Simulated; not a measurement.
# Al4O8H4, r2SCAN: a self-consistent calculation at fixed positions

Program: an electronic-structure code (development build), plane waves with its own PAW datasets. The cell matches entry 9010885 of the Crystallography Open Database, at 1.018 times its volume per atom.

## Input

Lengths are in Å, energies in eV and positions fractional. Keys for the starting density, mixing and convergence are left out.

```yaml
crystal:
  lattice:
    - [4.35372887, 0.0, 0.0]
    - [0.0, 9.39150018, 0.0]
    - [0.0, 0.0, 2.8347523]
  atoms:
    - { symbol: Al, position: [0.0452, 0.8568, 0.25] }
    - { symbol: Al, position: [0.9548, 0.1432, 0.75] }
    - { symbol: Al, position: [0.5452, 0.6432, 0.75] }
    - { symbol: Al, position: [0.4548, 0.3568, 0.25] }
    - { symbol: O, position: [0.708, 0.198, 0.25] }
    - { symbol: O, position: [0.292, 0.802, 0.75] }
    - { symbol: O, position: [0.208, 0.302, 0.75] }
    - { symbol: O, position: [0.792, 0.698, 0.25] }
    - { symbol: O, position: [0.2008, 0.054, 0.25] }
    - { symbol: O, position: [0.7992, 0.946, 0.75] }
    - { symbol: O, position: [0.7008, 0.446, 0.75] }
    - { symbol: O, position: [0.2992, 0.554, 0.25] }
    - { symbol: H, position: [0.38, 0.11, 0.25] }
    - { symbol: H, position: [0.62, 0.89, 0.75] }
    - { symbol: H, position: [0.88, 0.39, 0.75] }
    - { symbol: H, position: [0.12, 0.61, 0.25] }
kpoints:
  mp_grid: { grid: [4, 2, 6], shift: [0.0, 0.0, 0.0] }
magnetization:
  spin_polarized: false
scf:
  occupations: { method: fermi_dirac }
hamiltonian:
  pseudopotentials: { kind: paw }
  xc: r2scan
basis:
  ecutwfc: 500
```

## Result

- Free energy: -6792.3062 eV per cell, -424.5191 eV per atom (its zero depends on the PAW datasets)
- Energy extrapolated to zero smearing: -6792.3062 eV per cell
- Valence electrons: 64
- k-points at the start of the run: 24
- Spin: not polarised

Electrons near each atom are the smooth valence density's integral over a sphere (radii in Å: Al 1.40, O 0.95, H 0.66). The spheres may overlap, only waves up to 11 Å⁻¹ are summed, and the values aren't ionic charges.

| Atom | Electrons |
|---|---|
| Al 1 | 3.88 |
| Al 2 | 3.88 |
| Al 3 | 3.88 |
| Al 4 | 3.88 |
| O 5 | 5.94 |
| O 6 | 5.94 |
| O 7 | 5.94 |
| O 8 | 5.94 |
| O 9 | 6.07 |
| O 10 | 6.07 |
| O 11 | 6.07 |
| O 12 | 6.07 |
| H 13 | 1.15 |
| H 14 | 1.15 |
| H 15 | 1.15 |
| H 16 | 1.15 |

Long-wave Fourier components of the smooth valence density, as its integral over the cell times exp(-iG·r), in electrons:

| h k l | d, Å | Re | Im |
|---|---|---|---|
| 0 2 0 | 4.696 | -1.25 | 0.00 |
| 1 1 0 | 3.950 | 5.10 | 0.00 |
| 1 -1 0 | 3.950 | 5.10 | 0.00 |
| 1 2 0 | 3.193 | -0.93 | 0.00 |
| 1 -2 0 | 3.193 | 0.93 | 0.00 |
| 1 3 0 | 2.542 | 5.99 | 0.00 |
| 1 -3 0 | 2.542 | 5.99 | 0.00 |
| 0 2 1 | 2.427 | -20.4 | 0.00 |
| 0 2 -1 | 2.427 | 20.4 | 0.00 |
| 1 0 1 | 2.376 | -0.86 | 0.00 |
| 1 0 -1 | 2.376 | 0.86 | 0.00 |
| 0 4 0 | 2.348 | 5.37 | 0.00 |
| 1 1 1 | 2.303 | 2.94 | 0.00 |
| 1 1 -1 | 2.303 | -2.94 | 0.00 |

This state isn't known to be the ground state.
